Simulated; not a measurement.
# Na4Zn16As12, r2SCAN: a self-consistent calculation at fixed positions

Program: an electronic-structure code (development build), plane waves with its own PAW datasets. The cell is a slab in vacuum. It was generated, and needn't be a real material.

## Input

Lengths are in Å, energies in eV and positions fractional. Keys for the starting density, mixing and convergence are left out.

```yaml
crystal:
  lattice:
    - [4.115952, 0.0, 0.0]
    - [2.201176, 3.535361, 0.0]
    - [0.0, 0.0, 53.718415]
  atoms:
    - { symbol: Na, position: [0.26771, 0.377806, 0.110687] }
    - { symbol: Na, position: [0.93225, 0.166387, 0.316043] }
    - { symbol: Na, position: [0.566265, 0.969901, 0.515081] }
    - { symbol: Na, position: [0.205229, 0.792175, 0.713117] }
    - { symbol: Zn, position: [0.987324, 0.038207, 0.065757] }
    - { symbol: Zn, position: [0.697378, 0.762048, 0.265021] }
    - { symbol: Zn, position: [0.291768, 0.583967, 0.470447] }
    - { symbol: Zn, position: [0.907881, 0.375529, 0.668101] }
    - { symbol: Zn, position: [0.576817, 0.700207, 0.156074] }
    - { symbol: Zn, position: [0.157729, 0.576222, 0.356918] }
    - { symbol: Zn, position: [0.904854, 0.288719, 0.561891] }
    - { symbol: Zn, position: [0.564606, 0.049652, 0.759093] }
    - { symbol: Zn, position: [0.98684, 0.086561, 0.194854] }
    - { symbol: Zn, position: [0.60387, 0.971795, 0.391443] }
    - { symbol: Zn, position: [0.255312, 0.629597, 0.594043] }
    - { symbol: Zn, position: [0.886872, 0.413049, 0.797035] }
    - { symbol: Zn, position: [0.635427, 0.662945, 0.028393] }
    - { symbol: Zn, position: [0.279036, 0.495337, 0.233534] }
    - { symbol: Zn, position: [0.935471, 0.249742, 0.431685] }
    - { symbol: Zn, position: [0.570817, 0.035469, 0.633396] }
    - { symbol: As, position: [0.049899, 0.015287, 0.141416] }
    - { symbol: As, position: [0.583402, 0.828444, 0.344323] }
    - { symbol: As, position: [0.269452, 0.59937, 0.546232] }
    - { symbol: As, position: [0.755763, 0.40403, 0.751239] }
    - { symbol: As, position: [0.667297, 0.688529, 0.074771] }
    - { symbol: As, position: [0.286391, 0.463282, 0.275189] }
    - { symbol: As, position: [0.942167, 0.287115, 0.47441] }
    - { symbol: As, position: [0.57025, 0.058717, 0.674715] }
    - { symbol: As, position: [0.955039, 0.067075, 0.013105] }
    - { symbol: As, position: [0.612075, 0.771169, 0.213559] }
    - { symbol: As, position: [0.192582, 0.593834, 0.418246] }
    - { symbol: As, position: [0.948894, 0.279065, 0.612763] }
kpoints:
  mp_grid: { grid: [5, 5, 1], shift: [0.0, 0.5, 0.0] }
magnetization:
  spin_polarized: false
scf:
  occupations: { method: gaussian, width: 0.0194 }
  lower_state_search: "off"
hamiltonian:
  pseudopotentials: { kind: paw }
  xc: r2scan
basis:
  ecutwfc: 500
```

## Result

- Free energy: -117542.5994 eV per cell, -3673.2062 eV per atom (its zero depends on the PAW datasets)
- Energy extrapolated to zero smearing: -117542.5977 eV per cell
- Valence electrons: 408
- k-points at the start of the run: 13
- Spin: not polarised

Electrons near each atom are the smooth valence density's integral over a sphere (radii in Å: Na 1.40, Zn 1.40, As 1.40). The spheres may overlap, only waves up to 11 Å⁻¹ are summed, and the values aren't ionic charges.

| Atom | Electrons |
|---|---|
| Na 1 | 8.32 |
| Na 2 | 8.32 |
| Na 3 | 8.26 |
| Na 4 | 8.26 |
| Zn 5 | 11.38 |
| Zn 6 | 11.55 |
| Zn 7 | 11.48 |
| Zn 8 | 11.41 |
| Zn 9 | 11.57 |
| Zn 10 | 11.46 |
| Zn 11 | 11.29 |
| Zn 12 | 11.57 |
| Zn 13 | 11.14 |
| Zn 14 | 11.11 |
| Zn 15 | 11.23 |
| Zn 16 | 10.89 |
| Zn 17 | 11.39 |
| Zn 18 | 11.47 |
| Zn 19 | 11.54 |
| Zn 20 | 11.45 |
| As 21 | 14.41 |
| As 22 | 14.40 |
| As 23 | 14.25 |
| As 24 | 14.47 |
| As 25 | 14.27 |
| As 26 | 14.49 |
| As 27 | 14.41 |
| As 28 | 14.44 |
| As 29 | 13.96 |
| As 30 | 14.30 |
| As 31 | 14.29 |
| As 32 | 14.32 |

Long-wave Fourier components of the smooth valence density, as its integral over the cell times exp(-iG·r), in electrons:

| h k l | d, Å | Re | Im |
|---|---|---|---|
| 0 0 1 | 53.718 | -74.2 | -55.4 |
| 0 0 2 | 26.859 | -18.6 | -71.0 |
| 0 0 3 | 17.906 | 18.2 | -41.6 |
| 0 0 4 | 13.430 | 17.2 | -11.6 |
| 0 0 5 | 10.744 | 30.9 | -20.5 |
| 0 0 6 | 8.953 | -20.4 | -3.95 |
| 0 0 7 | 7.674 | -12.7 | -24.6 |
| 0 0 8 | 6.715 | 8.00 | -19.5 |
| 0 0 9 | 5.969 | 27.4 | -19.1 |
| 0 0 10 | 5.372 | -31.2 | 9.18 |
| 0 0 11 | 4.883 | -2.26 | -4.92 |
| 0 0 12 | 4.476 | 17.4 | -10.4 |
| 0 0 13 | 4.132 | 12.0 | 10.8 |
| 0 0 14 | 3.837 | 8.91 | 28.6 |

This state isn't known to be the ground state.
